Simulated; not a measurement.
# Bi2Ag2Ba2, PBE: a self-consistent calculation at fixed positions

Program: an electronic-structure code (development build), plane waves with its own PAW datasets. The cell is a known structure type with other elements put in, then strained and with its atoms displaced. It was generated, and needn't be a real material.

## Input

Lengths are in Å, energies in eV and positions fractional. Keys for the starting density, mixing and convergence are left out.

```yaml
crystal:
  lattice:
    - [2.448604, 4.257696, 0.036506]
    - [-2.461304, 4.265028, 0.003471]
    - [0.06248, 0.043653, 9.236507]
  atoms:
    - { symbol: Bi, position: [0.342563, 0.336698, 0.743738] }
    - { symbol: Bi, position: [0.658659, 0.690414, 0.252577] }
    - { symbol: Ag, position: [0.024399, 0.999792, 0.996358] }
    - { symbol: Ag, position: [0.022243, 0.987659, 0.500204] }
    - { symbol: Ba, position: [0.349068, 0.334433, 0.234589] }
    - { symbol: Ba, position: [0.653233, 0.678103, 0.763422] }
kpoints:
  mp_grid: { grid: [4, 4, 2], shift: [0.0, 0.0, 0.0] }
magnetization:
  spin_polarized: false
scf:
  occupations: { method: fermi_dirac }
  lower_state_search: "off"
hamiltonian:
  pseudopotentials: { kind: paw }
  xc: pbe
basis:
  ecutwfc: 420
```

## Result

- Free energy: -51869.9879 eV per cell, -8644.9980 eV per atom (its zero depends on the PAW datasets)
- Energy extrapolated to zero smearing: -51869.9427 eV per cell
- Valence electrons: 88
- k-points at the start of the run: 20
- Spin: not polarised

Electrons near each atom are the smooth valence density's integral over a sphere (radii in Å: Bi 1.40, Ag 1.40, Ba 1.40). The spheres may overlap, only waves up to 11 Å⁻¹ are summed, and the values aren't ionic charges.

| Atom | Electrons |
|---|---|
| Bi 1 | 13.08 |
| Bi 2 | 13.08 |
| Ag 3 | 17.91 |
| Ag 4 | 17.85 |
| Ba 5 | 7.62 |
| Ba 6 | 7.62 |

Long-wave Fourier components of the smooth valence density, as the integral over the cell of the density times exp(-iG·r), in electrons:

| h k l | d, Å | Re | Im |
|---|---|---|---|
| 0 0 1 | 9.236 | 0.81 | 0.44 |
| 0 0 2 | 4.618 | -2.82 | 0.01 |
| 1 1 0 | 4.261 | 14.8 | -2.09 |
| 0 1 0 | 4.260 | 16.0 | 2.22 |
| 1 0 0 | 4.248 | 12.4 | -4.39 |
| 1 0 1 | 3.884 | 8.40 | 0.29 |
| 1 1 1 | 3.883 | -8.48 | 0.00 |
| 0 1 -1 | 3.878 | -9.19 | -0.15 |
| 0 1 1 | 3.858 | 8.93 | -1.79 |
| 1 1 -1 | 3.855 | 7.90 | -2.92 |
| 1 0 -1 | 3.836 | -8.86 | -0.40 |
| 1 0 2 | 3.152 | 37.4 | -3.09 |
| 1 1 2 | 3.147 | 39.7 | -2.99 |
| 0 1 -2 | 3.142 | 38.8 | -0.65 |

This state isn't known to be the ground state.
